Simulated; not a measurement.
# NaScSe2, PBE: a self-consistent calculation at fixed positions

Program: an electronic-structure code (development build), plane waves with its own PAW datasets. The cell is disordered. It was generated, and needn't be a real material.

## Input

Lengths are in Å, energies in eV and positions fractional. Keys for the starting density, mixing and convergence are left out.

```yaml
crystal:
  lattice:
    - [4.453754, -0.656995, 0.003016]
    - [-0.129215, 4.892565, 0.877491]
    - [0.273308, -0.288482, 4.596982]
  atoms:
    - { symbol: Na, position: [0.822721, 0.363569, 0.177919] }
    - { symbol: Sc, position: [0.255543, 0.180614, 0.672823] }
    - { symbol: Se, position: [0.399939, 0.749108, 0.107548] }
    - { symbol: Se, position: [0.759149, 0.715377, 0.639474] }
kpoints:
  mp_grid: { grid: [4, 4, 4], shift: [0.0, 0.5, 0.0] }
magnetization:
  spin_polarized: false
scf:
  occupations: { method: methfessel_paxton, width: 0.0453 }
  lower_state_search: "off"
hamiltonian:
  pseudopotentials: { kind: paw }
  xc: pbe
basis:
  ecutwfc: 420
```

## Result

- Free energy: -14561.5252 eV per cell, -3640.3813 eV per atom (its zero depends on the PAW datasets)
- Energy extrapolated to zero smearing: -14561.5252 eV per cell
- Valence electrons: 52
- k-points at the start of the run: 32
- Spin: not polarised

Electrons near each atom are the smooth valence density's integral over a sphere (radii in Å: Na 1.40, Sc 1.40, Se 1.40). The spheres may overlap, only waves up to 11 Å⁻¹ are summed, and the values aren't ionic charges.

| Atom | Electrons |
|---|---|
| Na 1 | 8.35 |
| Sc 2 | 9.25 |
| Se 3 | 14.89 |
| Se 4 | 14.90 |

Long-wave Fourier components of the smooth valence density, as its integral over the cell times exp(-iG·r), in electrons:

| h k l | d, Å | Re | Im |
|---|---|---|---|
| 0 1 0 | 4.861 | -4.49 | 13.5 |
| 0 0 1 | 4.566 | 1.44 | 2.27 |
| 1 0 0 | 4.419 | -6.79 | 4.14 |
| 1 -1 0 | 3.606 | 4.03 | 1.38 |
| 0 1 1 | 3.561 | -2.43 | 7.41 |
| 1 0 1 | 3.328 | -7.84 | -3.44 |
| 0 1 -1 | 3.136 | -0.92 | -2.36 |
| 1 0 -1 | 3.043 | -4.44 | -9.78 |
| 1 1 0 | 3.013 | -7.45 | -19.1 |
| 1 -1 -1 | 2.859 | -25.1 | -13.0 |
| 1 -1 1 | 2.802 | -7.92 | 30.5 |
| 1 1 1 | 2.693 | 7.40 | -25.0 |
| 0 2 0 | 2.431 | -21.7 | -2.04 |
| 1 1 -1 | 2.368 | 19.7 | 10.1 |

This state isn't known to be the ground state.
